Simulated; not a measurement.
# Er2As2, r2SCAN +U: a self-consistent calculation at fixed positions

Program: an electronic-structure code (development build), plane waves with its own PAW datasets. The cell is a known structure type with other elements put in, at an estimated volume. It was generated, and needn't be a real material.

## Input

Lengths are in Å, energies in eV and positions fractional. Keys for the starting density, mixing and convergence are left out.

```yaml
crystal:
  lattice:
    - [5.6945531, 2.84727655, 2.84727655]
    - [2.84727655, 5.6945531, 2.84727655]
    - [2.84727655, 2.84727655, 5.6945531]
  atoms:
    - { symbol: Er, position: [0.0, 0.0, 0.0], spin: 3.0 }
    - { symbol: Er, position: [0.5, 0.5, 0.5], spin: -3.0 }
    - { symbol: As, position: [0.25, 0.25, 0.25] }
    - { symbol: As, position: [0.75, 0.75, 0.75] }
kpoints:
  mp_grid: { grid: [5, 5, 5], shift: [0.0, 0.0, 0.0] }
magnetization:
  spin_polarized: true
scf:
  occupations: { method: fermi_dirac }
hamiltonian:
  pseudopotentials: { kind: paw }
  xc: r2scan
  hubbard:
    projectors: all-electron-ortho-atomic
    sites: [{ species: Er, l: f, u_eff: 5.34 }]
basis:
  ecutwfc: 500
```

## Result

- Free energy: -33935.0673 eV per cell, -8483.7668 eV per atom (its zero depends on the PAW datasets)
- Energy extrapolated to zero smearing: -33935.0610 eV per cell
- Valence electrons: 74
- k-points at the start of the run: 19
- Spin: collinear
- Total spin moment of the cell: about 0.0 μB

Electrons near each atom are the smooth valence density's integral over a sphere (radii in Å: Er 1.40, As 1.40). The spheres may overlap, only waves up to 11 Å⁻¹ are summed, and the values aren't ionic charges. The spin moments are the program's own, from other spheres that don't overlap.

| Atom | Electrons | Spin moment, μB |
|---|---|---|
| Er 1 | 19.78 | 3.03 |
| Er 2 | 19.78 | -3.03 |
| As 3 | 14.37 | 0.00 |
| As 4 | 14.37 | 0.00 |

Long-wave Fourier components of the smooth valence density, as its integral over the cell times exp(-iG·r), in electrons:

| h k l | d, Å | Re | Im |
|---|---|---|---|
| 0 1 1 | 3.288 | 8.78 | 0.00 |
| 1 0 1 | 3.288 | 8.78 | 0.00 |
| 1 1 0 | 3.288 | 8.78 | 0.00 |
| 2 2 2 | 3.288 | 8.79 | 0.00 |
| 1 1 2 | 2.847 | 47.2 | 0.00 |
| 1 2 1 | 2.847 | 47.2 | 0.00 |
| 2 1 1 | 2.847 | 47.2 | 0.00 |
| 0 1 -1 | 2.013 | 34.6 | 0.00 |
| 1 0 -1 | 2.013 | 34.6 | 0.00 |
| 1 -1 0 | 2.013 | 34.6 | 0.00 |
| 2 3 3 | 2.013 | 34.6 | 0.00 |
| 3 2 3 | 2.013 | 34.6 | 0.00 |
| 3 3 2 | 2.013 | 34.6 | 0.00 |
| 3 4 3 | 1.717 | 4.67 | 0.00 |

This state isn't known to be the ground state. An open f shell has many self-consistent states, and a run often ends in a higher one.
